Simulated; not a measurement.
# SnMnF6, r2SCAN +U: a self-consistent calculation at fixed positions

Program: an electronic-structure code (development build), plane waves with its own PAW datasets. The cell matches entry 1537431 of the Crystallography Open Database, at 1.043 times its volume per atom.

## Input

Lengths are in Å, energies in eV and positions fractional. Keys for the starting density, mixing and convergence are left out.

```yaml
crystal:
  lattice:
    - [2.74348325, 1.58394828, 4.77903626]
    - [-2.74348325, 1.58394828, 4.77903626]
    - [0.0, -3.16789656, 4.77903626]
  atoms:
    - { symbol: Sn, position: [0.0, 0.0, 0.0] }
    - { symbol: Mn, position: [0.5, 0.5, 0.5] }
    - { symbol: F, position: [0.421, 0.809, 0.019] }
    - { symbol: F, position: [0.019, 0.421, 0.809] }
    - { symbol: F, position: [0.809, 0.019, 0.421] }
    - { symbol: F, position: [0.579, 0.191, 0.981] }
    - { symbol: F, position: [0.981, 0.579, 0.191] }
    - { symbol: F, position: [0.191, 0.981, 0.579] }
kpoints:
  mp_grid: { grid: [4, 4, 4], shift: [0.0, 0.0, 0.0] }
magnetization:
  spin_polarized: true
scf:
  occupations: { method: fermi_dirac }
hamiltonian:
  pseudopotentials: { kind: paw }
  xc: r2scan
  hubbard:
    projectors: all-electron-ortho-atomic
    sites: [{ species: Mn, l: d, u_eff: 2.15 }]
basis:
  ecutwfc: 500
```

## Result

- Free energy: -14803.5116 eV per cell, -1850.4390 eV per atom (its zero depends on the PAW datasets)
- Energy extrapolated to zero smearing: -14803.5116 eV per cell
- Valence electrons: 71
- k-points at the start of the run: 14
- Spin: collinear
- Total spin moment of the cell: about 5.0 μB

Electrons near each atom are the smooth valence density's integral over a sphere (radii in Å: Sn 1.40, Mn 1.40, F 0.96). The spheres may overlap, only waves up to 11 Å⁻¹ are summed, and the values aren't ionic charges. The spin moments are the program's own, from other spheres that don't overlap.

| Atom | Electrons | Spin moment, μB |
|---|---|---|
| Sn 1 | 12.23 | 0.00 |
| Mn 2 | 13.23 | 4.61 |
| F 3 | 6.69 | 0.00 |
| F 4 | 6.69 | 0.00 |
| F 5 | 6.69 | 0.00 |
| F 6 | 6.69 | 0.00 |
| F 7 | 6.69 | 0.00 |
| F 8 | 6.69 | 0.00 |

Eigenvalues of the Hubbard occupation matrices (spin up; spin down):

- Mn 2 3d: 1.00 1.00 1.00 1.00 1.00; 0.01 0.01 0.01 0.04 0.04

Long-wave Fourier components of the smooth valence density, as its integral over the cell times exp(-iG·r), in electrons:

| h k l | d, Å | Re | Im |
|---|---|---|---|
| 1 1 1 | 4.779 | -1.51 | 0.00 |
| 0 1 0 | 4.511 | 4.27 | 0.00 |
| 0 0 1 | 4.511 | 4.27 | 0.00 |
| 1 0 0 | 4.511 | 4.27 | 0.00 |
| 0 1 1 | 3.961 | 16.9 | 0.00 |
| 1 0 1 | 3.961 | 16.9 | 0.00 |
| 1 1 0 | 3.961 | 16.9 | 0.00 |
| 1 1 2 | 2.861 | 21.3 | 0.00 |
| 1 2 1 | 2.861 | 21.3 | 0.00 |
| 2 1 1 | 2.861 | 21.3 | 0.00 |
| 0 1 -1 | 2.744 | 3.26 | 0.00 |
| 1 0 -1 | 2.744 | 3.26 | 0.00 |
| 1 -1 0 | 2.744 | 3.26 | 0.00 |
| 1 2 2 | 2.455 | -7.06 | 0.00 |

This state isn't known to be the ground state.
